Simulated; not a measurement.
# Ga2Cu, a composed functional: a self-consistent calculation at fixed positions

Program: an electronic-structure code (development build), plane waves with its own PAW datasets. The cell is strained, with displaced atoms. It was generated, and needn't be a real material.

## Input

Lengths are in Å, energies in eV and positions fractional. Keys for the starting density, mixing and convergence are left out.

```yaml
crystal:
  lattice:
    - [2.775, 0.001597, -0.023746]
    - [0.001597, 2.849846, 0.034989]
    - [-0.048995, 0.072192, 5.819923]
  atoms:
    - { symbol: Ga, position: [0.477625, 0.44161, 0.342638] }
    - { symbol: Ga, position: [0.542056, 0.442736, 0.709953] }
    - { symbol: Cu, position: [0.00135, 0.069443, 0.012392] }
kpoints:
  mp_grid: { grid: [4, 4, 2], shift: [0, 0, 0] }
magnetization:
  spin_polarized: false
scf:
  occupations: { method: fermi_dirac }
hamiltonian:
  pseudopotentials: { kind: paw }
  xc:
    exchange: pbe
    correlation: pbe
    exx: { coeff: 0.257, omega: 0.168 }
basis:
  ecutwfc: 420
```

## Result

The hybrid ran on the mesh above. Its free energy and density were then corrected to a 6×6×3 mesh, by adding the change that a PBE run showed between the two meshes.

- Free energy: -14190.5950 eV per cell, -4730.1983 eV per atom (its zero depends on the PAW datasets)
- Valence electrons: 45
- k-points at the start of the run: 20
- Spin: not polarised

Electrons near each atom are the smooth valence density's integral over a sphere (radii in Å: Ga 1.40, Cu 1.40). The spheres may overlap, only waves up to 11 Å⁻¹ are summed, and the values aren't ionic charges.

| Atom | Electrons |
|---|---|
| Ga 1 | 12.19 |
| Ga 2 | 12.27 |
| Cu 3 | 18.57 |

Long-wave Fourier components of the smooth valence density, as its integral over the cell times exp(-iG·r), in electrons:

| h k l | d, Å | Re | Im |
|---|---|---|---|
| 0 0 1 | 5.818 | 8.26 | 0.18 |
| 0 0 2 | 2.909 | 2.95 | 1.65 |
| 0 1 0 | 2.849 | -3.59 | -12.4 |
| 1 0 0 | 2.775 | -2.89 | 0.94 |
| 0 1 1 | 2.584 | 18.4 | -5.38 |
| 0 1 -1 | 2.534 | 18.4 | -1.34 |
| 1 0 -1 | 2.521 | 22.8 | 1.91 |
| 1 0 1 | 2.488 | 16.6 | -1.92 |
| 0 1 2 | 2.061 | 19.2 | -6.15 |
| 1 0 -2 | 2.025 | 18.2 | 3.55 |
| 0 1 -2 | 2.011 | 18.1 | 2.75 |
| 1 0 2 | 1.991 | 21.4 | -6.07 |
| 1 1 0 | 1.989 | 23.2 | -0.87 |
| 1 -1 0 | 1.986 | 22.7 | -0.88 |

This state isn't known to be the ground state.
